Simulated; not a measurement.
# Be15Se16, PBEsol: a self-consistent calculation at fixed positions

Program: an electronic-structure code (development build), plane waves with its own PAW datasets. The cell is a crystal's, with a point defect. It was generated, and needn't be a real material.

## Input

Lengths are in Å, energies in eV and positions fractional. Keys for the starting density, mixing and convergence are left out.

```yaml
crystal:
  lattice:
    - [-2.769473, 5.471052, 7.909833]
    - [7.844295, -5.434457, 2.457506]
    - [2.6206, 5.364397, -2.615132]
  atoms:
    - { symbol: Be, position: [0.004038, 0.000421, 0.996343] }
    - { symbol: Be, position: [0.998901, 0.493688, 0.506066] }
    - { symbol: Be, position: [0.12871, 0.680543, 0.059527] }
    - { symbol: Be, position: [0.381254, 0.056052, 0.154223] }
    - { symbol: Be, position: [0.514259, 0.755532, 0.2526] }
    - { symbol: Be, position: [0.751075, 0.125175, 0.383039] }
    - { symbol: Be, position: [0.125544, 0.192819, 0.5775] }
    - { symbol: Be, position: [0.247052, 0.369624, 0.121999] }
    - { symbol: Be, position: [0.37396, 0.556934, 0.687392] }
    - { symbol: Be, position: [0.51033, 0.238048, 0.748949] }
    - { symbol: Be, position: [0.620244, 0.43852, 0.32693] }
    - { symbol: Be, position: [0.878716, 0.814783, 0.440219] }
    - { symbol: Be, position: [0.23914, 0.886086, 0.610479] }
    - { symbol: Be, position: [0.61155, 0.930266, 0.819617] }
    - { symbol: Be, position: [0.877656, 0.304154, 0.957747] }
    - { symbol: Se, position: [0.180426, 0.664173, 0.716576] }
    - { symbol: Se, position: [0.298927, 0.853606, 0.277226] }
    - { symbol: Se, position: [0.562286, 0.215667, 0.405919] }
    - { symbol: Se, position: [0.683418, 0.910981, 0.493911] }
    - { symbol: Se, position: [0.936117, 0.287491, 0.60806] }
    - { symbol: Se, position: [0.193985, 0.154689, 0.197169] }
    - { symbol: Se, position: [0.311677, 0.337437, 0.768196] }
    - { symbol: Se, position: [0.437625, 0.522222, 0.341589] }
    - { symbol: Se, position: [0.567463, 0.738681, 0.936402] }
    - { symbol: Se, position: [0.692953, 0.421509, 0.966682] }
    - { symbol: Se, position: [0.814638, 0.590899, 0.539556] }
    - { symbol: Se, position: [0.928375, 0.781411, 0.103205] }
    - { symbol: Se, position: [0.064852, 0.97469, 0.671579] }
    - { symbol: Se, position: [0.444062, 0.034808, 0.837808] }
    - { symbol: Se, position: [0.797738, 0.095551, 0.013416] }
    - { symbol: Se, position: [0.055889, 0.477304, 0.162153] }
kpoints:
  mp_grid: { grid: [2, 2, 3], shift: [0.5, 0.0, 0.5] }
magnetization:
  spin_polarized: false
scf:
  occupations: { method: fermi_dirac, width: 0.1486 }
  lower_state_search: "off"
hamiltonian:
  pseudopotentials: { kind: paw }
  xc: pbesol
total_charge: 1
basis:
  ecutwfc: 420
```

## Result

- Free energy: -88167.4994 eV per cell, -2844.1129 eV per atom (its zero depends on the PAW datasets)
- Energy extrapolated to zero smearing: -88167.1820 eV per cell
- Valence electrons: 285
- k-points at the start of the run: 6
- Spin: not polarised

Electrons near each atom are the smooth valence density's integral over a sphere (radii in Å: Be 1.31, Se 1.40). The spheres may overlap, only waves up to 11 Å⁻¹ are summed, and the values aren't ionic charges.

| Atom | Electrons |
|---|---|
| Be 1 | 1.91 |
| Be 2 | 2.00 |
| Be 3 | 1.98 |
| Be 4 | 2.02 |
| Be 5 | 1.91 |
| Be 6 | 1.79 |
| Be 7 | 1.88 |
| Be 8 | 1.85 |
| Be 9 | 1.70 |
| Be 10 | 1.97 |
| Be 11 | 1.88 |
| Be 12 | 1.83 |
| Be 13 | 1.95 |
| Be 14 | 2.26 |
| Be 15 | 2.07 |
| Se 16 | 15.12 |
| Se 17 | 15.14 |
| Se 18 | 15.15 |
| Se 19 | 15.17 |
| Se 20 | 15.17 |
| Se 21 | 15.13 |
| Se 22 | 15.17 |
| Se 23 | 15.14 |
| Se 24 | 15.10 |
| Se 25 | 14.87 |
| Se 26 | 14.97 |
| Se 27 | 14.95 |
| Se 28 | 15.23 |
| Se 29 | 15.27 |
| Se 30 | 15.16 |
| Se 31 | 15.19 |

Long-wave Fourier components of the smooth valence density, as its integral over the cell times exp(-iG·r), in electrons:

| h k l | d, Å | Re | Im |
|---|---|---|---|
| 1 0 0 | 9.450 | 0.01 | 0.72 |
| 0 1 0 | 9.048 | 4.07 | -1.77 |
| 1 -1 0 | 7.975 | -4.32 | -4.44 |
| 0 0 1 | 6.326 | 2.21 | 3.14 |
| 0 1 -1 | 5.891 | -0.47 | -3.70 |
| 1 1 0 | 5.670 | -5.72 | 1.75 |
| 1 0 -1 | 5.407 | 1.94 | -2.01 |
| 1 -1 1 | 5.399 | -3.11 | -0.19 |
| 1 0 1 | 5.119 | -2.17 | 3.72 |
| 2 -1 0 | 4.901 | -7.95 | -6.48 |
| 1 -2 0 | 4.731 | -0.33 | 3.96 |
| 2 0 0 | 4.725 | -2.12 | -3.60 |
| 0 1 1 | 4.684 | 7.92 | 6.62 |
| 1 1 -1 | 4.676 | -0.97 | -3.87 |

This state isn't known to be the ground state.
